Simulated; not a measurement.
# TbO4BrBi2S, a composed functional: a self-consistent calculation at fixed positions

Program: an electronic-structure code (development build), plane waves with its own PAW datasets. The cell is a crystal's, with a point defect. It was generated, and needn't be a real material.

## Input

Lengths are in Å, energies in eV and positions fractional. Keys for the starting density, mixing and convergence are left out.

```yaml
crystal:
  lattice:
    - [4.070406, 0.000794, 0.000337]
    - [0.000794, 4.069108, -0.000877]
    - [0.000796, -0.00207, 9.604262]
  atoms:
    - { symbol: Tb, position: [0.968167, 0.996189, 0.970285] }
    - { symbol: O, position: [0.492977, 0.994594, 0.853997] }
    - { symbol: O, position: [0.011716, 0.46947, 0.853674] }
    - { symbol: O, position: [0.507039, 0.002861, 0.141187] }
    - { symbol: O, position: [0.014731, 0.488331, 0.15633] }
    - { symbol: Br, position: [0.975356, 0.011016, 0.496148] }
    - { symbol: Bi, position: [0.484103, 0.527239, 0.69128] }
    - { symbol: Bi, position: [0.5851, 0.507421, 0.267688] }
    - { symbol: S, position: [0.450972, 0.264717, 0.491808] }
kpoints:
  mp_grid: { grid: [5, 5, 2], shift: [0.0, 0.0, 0.0] }
magnetization:
  spin_polarized: false
scf:
  occupations: { method: methfessel_paxton, width: 0.0146 }
  lower_state_search: "off"
hamiltonian:
  pseudopotentials: { kind: paw }
  xc: { exchange: { slater: 0.26, rpbe: 0.74 }, correlation: lyp }
basis:
  ecutwfc: 420
```

## Result

- Free energy: -40336.4641 eV per cell, -4481.8293 eV per atom (its zero depends on the PAW datasets)
- Energy extrapolated to zero smearing: -40336.4641 eV per cell
- Valence electrons: 86
- k-points at the start of the run: 26
- Spin: not polarised

Electrons near each atom are the smooth valence density's integral over a sphere (radii in Å: Tb 1.40, O 0.95, Br 1.40, Bi 1.40, S 1.32). The spheres may overlap, only waves up to 11 Å⁻¹ are summed, and the values aren't ionic charges.

| Atom | Electrons |
|---|---|
| Tb 1 | 16.77 |
| O 2 | 5.57 |
| O 3 | 5.55 |
| O 4 | 5.53 |
| O 5 | 5.60 |
| Br 6 | 6.33 |
| Bi 7 | 12.84 |
| Bi 8 | 12.86 |
| S 9 | 5.96 |

Long-wave Fourier components of the smooth valence density, as its integral over the cell times exp(-iG·r), in electrons:

| h k l | d, Å | Re | Im |
|---|---|---|---|
| 0 0 1 | 9.604 | 13.3 | 1.91 |
| 0 0 2 | 4.802 | -2.08 | 1.29 |
| 1 0 0 | 4.070 | -4.61 | 5.52 |
| 0 1 0 | 4.069 | -2.07 | -2.84 |
| 1 0 1 | 3.748 | 21.8 | 3.87 |
| 1 0 -1 | 3.748 | 11.1 | 0.90 |
| 0 1 -1 | 3.747 | 15.7 | -0.73 |
| 0 1 1 | 3.746 | 13.6 | 6.14 |
| 0 0 3 | 3.201 | -3.02 | 10.5 |
| 1 0 2 | 3.105 | 21.1 | 6.85 |
| 0 1 -2 | 3.105 | 27.0 | -11.6 |
| 1 0 -2 | 3.105 | 25.0 | -9.53 |
| 0 1 2 | 3.104 | 29.7 | 4.00 |
| 1 1 0 | 2.878 | 9.31 | 0.01 |

This state isn't known to be the ground state.
